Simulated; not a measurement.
# Zr6Bi6, r2SCAN: a self-consistent calculation at fixed positions

Program: an electronic-structure code (development build), plane waves with its own PAW datasets. The cell is strained, with displaced atoms. It was generated, and needn't be a real material.

## Input

Lengths are in Å, energies in eV and positions fractional. Keys for the starting density, mixing and convergence are left out.

```yaml
crystal:
  lattice:
    - [3.794103, 0.020827, 0.001424]
    - [1.867982, -5.191551, -0.006139]
    - [-0.005286, -0.018223, -14.000525]
  atoms:
    - { symbol: Zr, position: [0.062408, 0.850028, 0.88961] }
    - { symbol: Zr, position: [0.936736, 0.145234, 0.384384] }
    - { symbol: Zr, position: [0.929582, 0.13937, 0.111676] }
    - { symbol: Zr, position: [0.065773, 0.845598, 0.604637] }
    - { symbol: Zr, position: [0.398416, 0.22139, 0.751746] }
    - { symbol: Zr, position: [0.597265, 0.791747, 0.250299] }
    - { symbol: Bi, position: [0.681295, 0.650166, 0.749721] }
    - { symbol: Bi, position: [0.304258, 0.362858, 0.25155] }
    - { symbol: Bi, position: [0.653951, 0.707043, 0.449804] }
    - { symbol: Bi, position: [0.365128, 0.290276, 0.95003] }
    - { symbol: Bi, position: [0.382556, 0.264758, 0.552486] }
    - { symbol: Bi, position: [0.619936, 0.700093, 0.050346] }
kpoints:
  mp_grid: { grid: [5, 4, 2], shift: [0.5, 0.5, 0.0] }
magnetization:
  spin_polarized: false
scf:
  occupations: { method: gaussian, width: 0.017 }
  lower_state_search: "off"
hamiltonian:
  pseudopotentials: { kind: paw }
  xc: r2scan
basis:
  ecutwfc: 500
```

## Result

- Free energy: -99641.0547 eV per cell, -8303.4212 eV per atom (its zero depends on the PAW datasets)
- Energy extrapolated to zero smearing: -99641.0540 eV per cell
- Valence electrons: 162
- k-points at the start of the run: 20
- Spin: not polarised

Electrons near each atom are the smooth valence density's integral over a sphere (radii in Å: Zr 1.40, Bi 1.40). The spheres may overlap, only waves up to 11 Å⁻¹ are summed, and the values aren't ionic charges.

| Atom | Electrons |
|---|---|
| Zr 1 | 10.06 |
| Zr 2 | 10.07 |
| Zr 3 | 10.05 |
| Zr 4 | 10.08 |
| Zr 5 | 10.09 |
| Zr 6 | 10.11 |
| Bi 7 | 13.25 |
| Bi 8 | 13.26 |
| Bi 9 | 13.14 |
| Bi 10 | 13.14 |
| Bi 11 | 13.15 |
| Bi 12 | 13.13 |

Long-wave Fourier components of the smooth valence density, as its integral over the cell times exp(-iG·r), in electrons:

| h k l | d, Å | Re | Im |
|---|---|---|---|
| 0 0 1 | 14.001 | -0.07 | -0.52 |
| 0 0 2 | 7.000 | 2.63 | 0.36 |
| 0 1 0 | 5.202 | 0.78 | 0.54 |
| 0 1 1 | 4.880 | -6.53 | -0.22 |
| 0 1 -1 | 4.872 | 3.01 | -0.12 |
| 0 0 3 | 4.667 | 0.26 | 1.21 |
| 0 1 2 | 4.180 | 5.20 | -0.25 |
| 0 1 -2 | 4.170 | 5.04 | 1.14 |
| 1 0 0 | 3.577 | -17.7 | 0.55 |
| 1 1 0 | 3.552 | -15.8 | 0.83 |
| 0 0 4 | 3.500 | 17.2 | -2.42 |
| 0 1 3 | 3.478 | 9.20 | 0.44 |
| 0 1 -3 | 3.469 | -12.4 | -2.69 |
| 1 0 -1 | 3.467 | -7.33 | -0.14 |

This state isn't known to be the ground state.
